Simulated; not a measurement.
# Lu3SiGa2K3, PBE: a self-consistent calculation at fixed positions

Program: an electronic-structure code (development build), plane waves with its own PAW datasets. The cell is a known structure type with other elements put in, then strained and with its atoms displaced. It was generated, and needn't be a real material.

## Input

Lengths are in Å, energies in eV and positions fractional. Keys for the starting density, mixing and convergence are left out.

```yaml
crystal:
  lattice:
    - [3.903248, 6.309375, 0.098308]
    - [-3.920706, 6.319454, 0.172283]
    - [-0.045144, 0.095339, 4.526772]
  atoms:
    - { symbol: Lu, position: [0.559665, 0.438744, 0.480265] }
    - { symbol: Lu, position: [0.426632, 0.989439, 0.520648] }
    - { symbol: Lu, position: [0.001606, 0.565505, 0.528009] }
    - { symbol: Si, position: [0.011764, 0.000346, 0.521078] }
    - { symbol: Ga, position: [0.331232, 0.337237, 0.000425] }
    - { symbol: Ga, position: [0.66476, 0.66942, 0.996845] }
    - { symbol: K, position: [0.24505, 0.743448, 0.998771] }
    - { symbol: K, position: [0.757783, 0.983913, 0.992647] }
    - { symbol: K, position: [0.009557, 0.254835, 0.018642] }
kpoints:
  mp_grid: { grid: [3, 3, 4], shift: [0.5, 0.0, 0.5] }
magnetization:
  spin_polarized: false
scf:
  occupations: { method: fermi_dirac, width: 0.0165 }
  lower_state_search: "off"
hamiltonian:
  pseudopotentials: { kind: paw }
  xc: pbe
basis:
  ecutwfc: 420
```

## Result

- Free energy: -57007.9274 eV per cell, -6334.2142 eV per atom (its zero depends on the PAW datasets)
- Energy extrapolated to zero smearing: -57007.9236 eV per cell
- Valence electrons: 132
- k-points at the start of the run: 18
- Spin: not polarised

Electrons near each atom are the smooth valence density's integral over a sphere (radii in Å: Lu 1.40, Si 1.40, Ga 1.40, K 1.40). The spheres may overlap, only waves up to 11 Å⁻¹ are summed, and the values aren't ionic charges.

| Atom | Electrons |
|---|---|
| Lu 1 | 22.73 |
| Lu 2 | 22.75 |
| Lu 3 | 22.74 |
| Si 4 | 3.20 |
| Ga 5 | 12.04 |
| Ga 6 | 12.06 |
| K 7 | 8.08 |
| K 8 | 8.08 |
| K 9 | 8.10 |

Long-wave Fourier components of the smooth valence density, as its integral over the cell times exp(-iG·r), in electrons:

| h k l | d, Å | Re | Im |
|---|---|---|---|
| 0 1 0 | 6.655 | -20.8 | 3.11 |
| 1 0 0 | 6.643 | -19.1 | -2.90 |
| 1 1 0 | 6.310 | -19.6 | -1.47 |
| 0 0 1 | 4.523 | -21.5 | 3.82 |
| 1 -1 0 | 3.911 | -3.99 | -15.8 |
| 0 1 1 | 3.810 | 5.97 | 1.26 |
| 1 1 1 | 3.752 | 6.87 | -4.96 |
| 1 0 1 | 3.749 | 11.7 | 4.18 |
| 1 0 -1 | 3.728 | 8.63 | -1.50 |
| 1 2 0 | 3.708 | -5.73 | -20.5 |
| 2 1 0 | 3.702 | -8.59 | 18.8 |
| 0 1 -1 | 3.675 | 12.6 | -2.82 |
| 1 1 -1 | 3.604 | 8.53 | 9.53 |
| 0 2 0 | 3.328 | 29.7 | 3.08 |

This state isn't known to be the ground state.
